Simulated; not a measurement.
# AgH3Cl3, r2SCAN: a self-consistent calculation at fixed positions

Program: an electronic-structure code (development build), plane waves with its own PAW datasets. The system is an isolated atom, molecule or cluster in a periodic box.

## Input

Lengths are in Å, energies in eV and positions fractional. Keys for the starting density, mixing and convergence are left out.

```yaml
crystal:
  lattice:
    - [16.179375, 0.0, 0.0]
    - [0.0, 16.179375, 0.0]
    - [0.0, 0.0, 16.179375]
  atoms:
    - { symbol: Ag, position: [0.5, 0.5, 0.5] }
    - { symbol: H, position: [0.598303456, 0.5, 0.5] }
    - { symbol: H, position: [0.5, 0.598303456, 0.5] }
    - { symbol: H, position: [0.401696544, 0.5, 0.5] }
    - { symbol: Cl, position: [0.5, 0.350919619, 0.5] }
    - { symbol: Cl, position: [0.5, 0.5, 0.649080381] }
    - { symbol: Cl, position: [0.5, 0.5, 0.350919619] }
kpoints:
  mp_grid: { grid: [1, 1, 1], shift: [0.0, 0.0, 0.0] }
magnetization:
  spin_polarized: false
scf:
  occupations: { method: fermi_dirac, width: 0.0833 }
  lower_state_search: "off"
hamiltonian:
  pseudopotentials: { kind: paw }
  xc: r2scan
total_charge: 1
basis:
  ecutwfc: 500
```

## Result

- Free energy: -10889.4475 eV per cell, -1555.6354 eV per atom (its zero depends on the PAW datasets)
- Energy extrapolated to zero smearing: -10889.3524 eV per cell
- Valence electrons: 42
- k-points at the start of the run: 1
- Spin: not polarised

Electrons near each atom are the smooth valence density's integral over a sphere (radii in Å: Ag 1.40, H 0.66, Cl 1.28). The spheres may overlap, only waves up to 11 Å⁻¹ are summed, and the values aren't ionic charges.

| Atom | Electrons |
|---|---|
| Ag 1 | 18.51 |
| H 2 | 0.56 |
| H 3 | 0.57 |
| H 4 | 0.56 |
| Cl 5 | 5.95 |
| Cl 6 | 5.93 |
| Cl 7 | 5.93 |

Long-wave Fourier components of the smooth valence density, as its integral over the cell times exp(-iG·r), in electrons:

| h k l | d, Å | Re | Im |
|---|---|---|---|
| 0 0 1 | 16.179 | -35.7 | 0.00 |
| 0 1 0 | 16.179 | -38.3 | -4.92 |
| 1 0 0 | 16.179 | -40.9 | 0.00 |
| 0 1 1 | 11.441 | 32.3 | 4.80 |
| 0 1 -1 | 11.441 | 32.3 | 4.80 |
| 1 0 1 | 11.441 | 34.8 | 0.00 |
| 1 0 -1 | 11.441 | 34.8 | 0.00 |
| 1 1 0 | 11.441 | 37.2 | 4.80 |
| 1 -1 0 | 11.441 | 37.2 | -4.80 |
| 1 1 1 | 9.341 | -31.4 | -4.68 |
| 1 1 -1 | 9.341 | -31.4 | -4.68 |
| 1 -1 1 | 9.341 | -31.4 | 4.68 |
| 1 -1 -1 | 9.341 | -31.4 | 4.68 |
| 0 0 2 | 8.090 | 22.6 | 0.00 |

This state isn't known to be the ground state.
